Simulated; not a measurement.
# CrO2Au2, a composed functional: a self-consistent calculation at fixed positions

Program: an electronic-structure code (development build), plane waves with its own PAW datasets. The cell is a known structure type with other elements put in, at an estimated volume. It was generated, and needn't be a real material.

## Input

Lengths are in Å, energies in eV and positions fractional. Keys for the starting density, mixing and convergence are left out.

```yaml
crystal:
  lattice:
    - [0.0, 2.935544, 0.0]
    - [4.445455, 0.0, 0.0]
    - [2.222727, 1.467772, -4.829578]
  atoms:
    - { symbol: Cr, position: [0.0, 0.0, 0.0], spin: 3.0 }
    - { symbol: O, position: [0.3627, 0.8627, 0.2746] }
    - { symbol: O, position: [0.6373, 0.1373, 0.7254] }
    - { symbol: Au, position: [0.35758, 0.35758, 0.28484] }
    - { symbol: Au, position: [0.64242, 0.64242, 0.71516] }
kpoints:
  mp_grid: { grid: [4, 3, 2], shift: [0, 0, 0] }
magnetization:
  spin_polarized: true
scf:
  occupations: { method: methfessel_paxton, width: 0.0475 }
hamiltonian:
  pseudopotentials: { kind: paw }
  xc: { exchange: pbesol, correlation: pbesol, exx: { coeff: 0.164 } }
basis:
  ecutwfc: 420
```

## Result

The hybrid ran on the mesh above. Its free energy and density were then corrected to a 6×5×4 mesh, by adding the change that a PBEsol run showed between the two meshes.

- Free energy: -30540.9863 eV per cell, -6108.1973 eV per atom (its zero depends on the PAW datasets)
- Valence electrons: 64
- k-points at the start of the run: 14
- Spin: collinear
- Total spin moment of the cell: about 3.0 μB

Electrons near each atom are the smooth valence density's integral over a sphere (radii in Å: Cr 1.40, O 0.95, Au 1.40). The spheres may overlap, only waves up to 11 Å⁻¹ are summed, and the values aren't ionic charges. The spin moments are the program's own, from other spheres that don't overlap.

| Atom | Electrons | Spin moment, μB |
|---|---|---|
| Cr 1 | 13.82 | 2.71 |
| O 2 | 5.68 | 0.00 |
| O 3 | 5.68 | 0.00 |
| Au 4 | 17.84 | 0.02 |
| Au 5 | 17.84 | 0.02 |

Long-wave Fourier components of the smooth valence density, as its integral over the cell times exp(-iG·r), in electrons:

| h k l | d, Å | Re | Im |
|---|---|---|---|
| 0 0 1 | 4.830 | 3.34 | 0.00 |
| 0 1 1 | 4.038 | -0.52 | 0.00 |
| 0 1 0 | 4.038 | -0.52 | 0.00 |
| 1 0 0 | 2.809 | -10.4 | 0.00 |
| 1 0 1 | 2.809 | -10.4 | 0.00 |
| 0 1 2 | 2.608 | 19.9 | 0.00 |
| 0 1 -1 | 2.608 | 19.9 | 0.00 |
| 1 1 1 | 2.450 | 19.5 | 0.00 |
| 1 -1 0 | 2.450 | 19.5 | 0.00 |
| 0 0 2 | 2.415 | -16.0 | 0.00 |
| 0 2 1 | 2.223 | 31.3 | 0.00 |
| 1 1 0 | 2.185 | 4.78 | 0.00 |
| 1 1 2 | 2.185 | 4.78 | 0.00 |
| 1 -1 -1 | 2.185 | 4.78 | 0.00 |

This state isn't known to be the ground state.
